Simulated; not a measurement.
# Ca2IO, a composed functional: a self-consistent calculation at fixed positions

Program: an electronic-structure code (development build), plane waves with its own PAW datasets. The cell is a known structure type with other elements put in, at an estimated volume. It was generated, and needn't be a real material.

## Input

Lengths are in Å, energies in eV and positions fractional. Keys for the starting density, mixing and convergence are left out.

```yaml
crystal:
  lattice:
    - [4.124829, 0.0, 0.0]
    - [-2.062414, 3.572207, 0.0]
    - [-2.062414, 1.190736, 7.078886]
  atoms:
    - { symbol: Ca, position: [0.2297, 0.7703, 0.6891] }
    - { symbol: Ca, position: [0.7703, 0.2297, 0.3109] }
    - { symbol: I, position: [0.0, 0.0, 0.0] }
    - { symbol: O, position: [0.5, 0.5, 0.5] }
kpoints:
  mp_grid: { grid: [3, 3, 2], shift: [0, 0, 0] }
magnetization:
  spin_polarized: false
scf:
  occupations: { method: fermi_dirac, width: 0.0872 }
hamiltonian:
  pseudopotentials: { kind: paw }
  xc: { exchange: pbe, correlation: pbe, exx: { coeff: 0.343 } }
basis:
  ecutwfc: 420
```

## Result

The hybrid ran on the mesh above. Its free energy and density were then corrected to a 5×5×3 mesh, by adding the change that a PBE run showed between the two meshes.

- Free energy: -11725.4802 eV per cell, -2931.3701 eV per atom (its zero depends on the PAW datasets)
- Valence electrons: 43
- k-points at the start of the run: 8
- Spin: not polarised

Electrons near each atom are the smooth valence density's integral over a sphere (radii in Å: Ca 1.40, I 1.40, O 0.95). The spheres may overlap, only waves up to 11 Å⁻¹ are summed, and the values aren't ionic charges.

| Atom | Electrons |
|---|---|
| Ca 1 | 8.31 |
| Ca 2 | 8.31 |
| I 3 | 15.19 |
| O 4 | 5.51 |

Long-wave Fourier components of the smooth valence density, as its integral over the cell times exp(-iG·r), in electrons:

| h k l | d, Å | Re | Im |
|---|---|---|---|
| 0 0 1 | 7.079 | 2.89 | 0.00 |
| 0 0 2 | 3.539 | 7.48 | 0.00 |
| 1 0 0 | 3.523 | 8.03 | 0.00 |
| 1 -1 -1 | 3.523 | 8.04 | 0.00 |
| 0 1 0 | 3.523 | 8.03 | 0.00 |
| 1 0 -1 | 3.386 | 4.30 | 0.00 |
| 1 -1 0 | 3.386 | 4.30 | 0.00 |
| 0 1 1 | 3.386 | 4.30 | 0.00 |
| 0 1 -1 | 2.964 | 24.1 | 0.00 |
| 1 0 1 | 2.964 | 24.1 | 0.00 |
| 1 -1 -2 | 2.964 | 24.2 | 0.00 |
| 0 1 2 | 2.734 | 11.1 | 0.00 |
| 1 0 -2 | 2.734 | 11.1 | 0.00 |
| 1 -1 1 | 2.734 | 11.1 | 0.00 |

This state isn't known to be the ground state.
